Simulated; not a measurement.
# Na15Cl16, PBE: a self-consistent calculation at fixed positions

Program: an electronic-structure code (development build), plane waves with its own PAW datasets. The cell is a crystal's, with a point defect. It was generated, and needn't be a real material.

## Input

Lengths are in Å, energies in eV and positions fractional. Keys for the starting density, mixing and convergence are left out.

```yaml
crystal:
  lattice:
    - [-5.68202443, 5.68202443, 5.68202443]
    - [5.68202443, -5.68202443, 5.68202443]
    - [5.68202443, 5.68202443, -5.68202443]
  atoms:
    - { symbol: Na, position: [0.0, 0.25, 0.75] }
    - { symbol: Na, position: [0.0, 0.5, 0.5] }
    - { symbol: Na, position: [0.0, 0.75, 0.25] }
    - { symbol: Na, position: [0.25, 0.0, 0.75] }
    - { symbol: Na, position: [0.25, 0.25, 0.5] }
    - { symbol: Na, position: [0.25, 0.5, 0.25] }
    - { symbol: Na, position: [0.25, 0.75, 0.0] }
    - { symbol: Na, position: [0.5, 0.0, 0.5] }
    - { symbol: Na, position: [0.5, 0.25, 0.25] }
    - { symbol: Na, position: [0.5, 0.5, 0.0] }
    - { symbol: Na, position: [0.5, 0.75, 0.75] }
    - { symbol: Na, position: [0.75, 0.0, 0.25] }
    - { symbol: Na, position: [0.75, 0.25, 0.0] }
    - { symbol: Na, position: [0.75, 0.5, 0.75] }
    - { symbol: Na, position: [0.75, 0.75, 0.5] }
    - { symbol: Cl, position: [0.5, 0.5, 0.5] }
    - { symbol: Cl, position: [0.5, 0.75, 0.25] }
    - { symbol: Cl, position: [0.5, 0.0, 0.0] }
    - { symbol: Cl, position: [0.5, 0.25, 0.75] }
    - { symbol: Cl, position: [0.75, 0.5, 0.25] }
    - { symbol: Cl, position: [0.746803103, 0.746803103, 0.0], spin: 0.1667 }
    - { symbol: Cl, position: [0.746803103, 0.0, 0.746803103], spin: 0.1667 }
    - { symbol: Cl, position: [0.75, 0.25, 0.5] }
    - { symbol: Cl, position: [0.0, 0.5, 0.0] }
    - { symbol: Cl, position: [0.0, 0.746803103, 0.746803103], spin: 0.1667 }
    - { symbol: Cl, position: [0.0, 0.0, 0.5] }
    - { symbol: Cl, position: [0.0, 0.253196897, 0.253196897], spin: 0.1667 }
    - { symbol: Cl, position: [0.25, 0.5, 0.75] }
    - { symbol: Cl, position: [0.25, 0.75, 0.5] }
    - { symbol: Cl, position: [0.253196897, 0.0, 0.253196897], spin: 0.1667 }
    - { symbol: Cl, position: [0.253196897, 0.253196897, 0.0], spin: 0.1667 }
kpoints:
  mp_grid: { grid: [3, 3, 3], shift: [0.5, 0.5, 0.5] }
magnetization:
  spin_polarized: true
scf:
  occupations: { method: gaussian, width: 0.0251 }
hamiltonian:
  pseudopotentials: { kind: paw }
  xc: pbe
basis:
  ecutwfc: 420
```

## Result

- Free energy: -39621.4836 eV per cell, -1278.1124 eV per atom (its zero depends on the PAW datasets)
- Energy extrapolated to zero smearing: -39621.4751 eV per cell
- Valence electrons: 247
- k-points at the start of the run: 4
- Spin: collinear

Electrons near each atom are the smooth valence density's integral over a sphere (radii in Å: Na 1.40, Cl 1.28). The spheres may overlap, only waves up to 11 Å⁻¹ are summed, and the values aren't ionic charges. The spin moments are the program's own, from other spheres that don't overlap.

| Atom | Electrons | Spin moment, μB |
|---|---|---|
| Na 1 | 8.24 | 0.00 |
| Na 2 | 8.25 | 0.00 |
| Na 3 | 8.24 | 0.00 |
| Na 4 | 8.24 | 0.00 |
| Na 5 | 8.24 | 0.00 |
| Na 6 | 8.24 | 0.00 |
| Na 7 | 8.24 | 0.00 |
| Na 8 | 8.25 | 0.00 |
| Na 9 | 8.24 | 0.00 |
| Na 10 | 8.25 | 0.00 |
| Na 11 | 8.24 | 0.00 |
| Na 12 | 8.24 | 0.00 |
| Na 13 | 8.24 | 0.00 |
| Na 14 | 8.24 | 0.00 |
| Na 15 | 8.24 | 0.00 |
| Cl 16 | 6.24 | 0.02 |
| Cl 17 | 6.23 | 0.03 |
| Cl 18 | 6.24 | 0.02 |
| Cl 19 | 6.23 | 0.03 |
| Cl 20 | 6.23 | 0.03 |
| Cl 21 | 6.19 | 0.10 |
| Cl 22 | 6.19 | 0.10 |
| Cl 23 | 6.23 | 0.03 |
| Cl 24 | 6.24 | 0.02 |
| Cl 25 | 6.19 | 0.10 |
| Cl 26 | 6.24 | 0.02 |
| Cl 27 | 6.19 | 0.10 |
| Cl 28 | 6.23 | 0.03 |
| Cl 29 | 6.23 | 0.03 |
| Cl 30 | 6.19 | 0.10 |
| Cl 31 | 6.19 | 0.10 |

Long-wave Fourier components of the smooth valence density, as its integral over the cell times exp(-iG·r), in electrons:

| h k l | d, Å | Re | Im |
|---|---|---|---|
| 0 0 1 | 8.036 | -8.85 | 0.00 |
| 0 1 0 | 8.036 | -8.85 | 0.00 |
| 0 1 -1 | 8.036 | -8.85 | 0.00 |
| 1 0 0 | 8.036 | -8.85 | 0.00 |
| 1 0 -1 | 8.036 | -8.85 | 0.00 |
| 1 -1 0 | 8.036 | -8.85 | 0.00 |
| 1 1 -1 | 5.682 | -7.89 | 0.00 |
| 1 -1 1 | 5.682 | -7.89 | 0.00 |
| 1 -1 -1 | 5.682 | -7.89 | 0.00 |
| 0 1 1 | 4.639 | -8.01 | 0.00 |
| 0 1 -2 | 4.639 | -8.01 | 0.00 |
| 0 2 -1 | 4.639 | -8.01 | 0.00 |
| 1 0 1 | 4.639 | -8.01 | 0.00 |
| 1 0 -2 | 4.639 | -8.01 | 0.00 |

This state isn't known to be the ground state.
